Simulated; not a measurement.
# CuZr2, HSE06: a self-consistent calculation at fixed positions

Program: an electronic-structure code (development build), plane waves with its own PAW datasets. The cell is strained, with displaced atoms. It was generated, and needn't be a real material.

## Input

Lengths are in Å, energies in eV and positions fractional. Keys for the starting density, mixing and convergence are left out.

```yaml
crystal:
  lattice:
    - [-0.005508, 3.168458, -0.002997]
    - [3.168659, -0.005508, 0.015485]
    - [1.554689, 1.586679, -5.499372]
  atoms:
    - { symbol: Cu, position: [0.034061, 0.032574, 0.995147], spin: 1.0 }
    - { symbol: Zr, position: [0.415723, 0.39446, 0.267913] }
    - { symbol: Zr, position: [0.688595, 0.649511, 0.70687] }
kpoints:
  mp_grid: { grid: [6, 6, 3], shift: [0, 0, 0] }
magnetization:
  spin_polarized: true
scf:
  occupations: { method: fermi_dirac, width: 0.0167 }
hamiltonian:
  pseudopotentials: { kind: paw }
  xc: hse06
basis:
  ecutwfc: 420
```

## Result

- Free energy: -14996.1183 eV per cell, -4998.7061 eV per atom (its zero depends on the PAW datasets)
- Energy extrapolated to zero smearing: -14996.1180 eV per cell
- Valence electrons: 43
- k-points at the start of the run: 56
- Spin: collinear
- Total spin moment of the cell: about 0.0 μB

Electrons near each atom are the smooth valence density's integral over a sphere (radii in Å: Cu 1.40, Zr 1.40). The spheres may overlap, only waves up to 11 Å⁻¹ are summed, and the values aren't ionic charges. The spin moments are the program's own, from other spheres that don't overlap.

| Atom | Electrons | Spin moment, μB |
|---|---|---|
| Cu 1 | 18.93 | 0.00 |
| Zr 2 | 10.06 | 0.10 |
| Zr 3 | 10.04 | -0.10 |

Long-wave Fourier components of the smooth valence density, as its integral over the cell times exp(-iG·r), in electrons:

| h k l | d, Å | Re | Im |
|---|---|---|---|
| 0 0 1 | 5.505 | 13.8 | 0.24 |
| 0 1 0 | 3.053 | 6.20 | -1.86 |
| 1 0 1 | 3.046 | 7.36 | -0.87 |
| 1 0 0 | 3.043 | 7.01 | -0.61 |
| 0 1 1 | 3.037 | 7.70 | -2.15 |
| 0 0 2 | 2.753 | 4.39 | -0.69 |
| 0 1 -1 | 2.410 | 19.7 | -4.59 |
| 1 0 2 | 2.401 | 20.3 | -3.26 |
| 1 0 -1 | 2.396 | 19.4 | -6.06 |
| 0 1 2 | 2.387 | 20.5 | -1.70 |
| 1 -1 0 | 2.244 | 20.0 | -1.57 |
| 1 1 1 | 2.237 | 18.5 | -7.57 |
| 1 -1 1 | 2.084 | 10.8 | 0.35 |
| 1 1 0 | 2.076 | 10.2 | -4.48 |

This state isn't known to be the ground state.
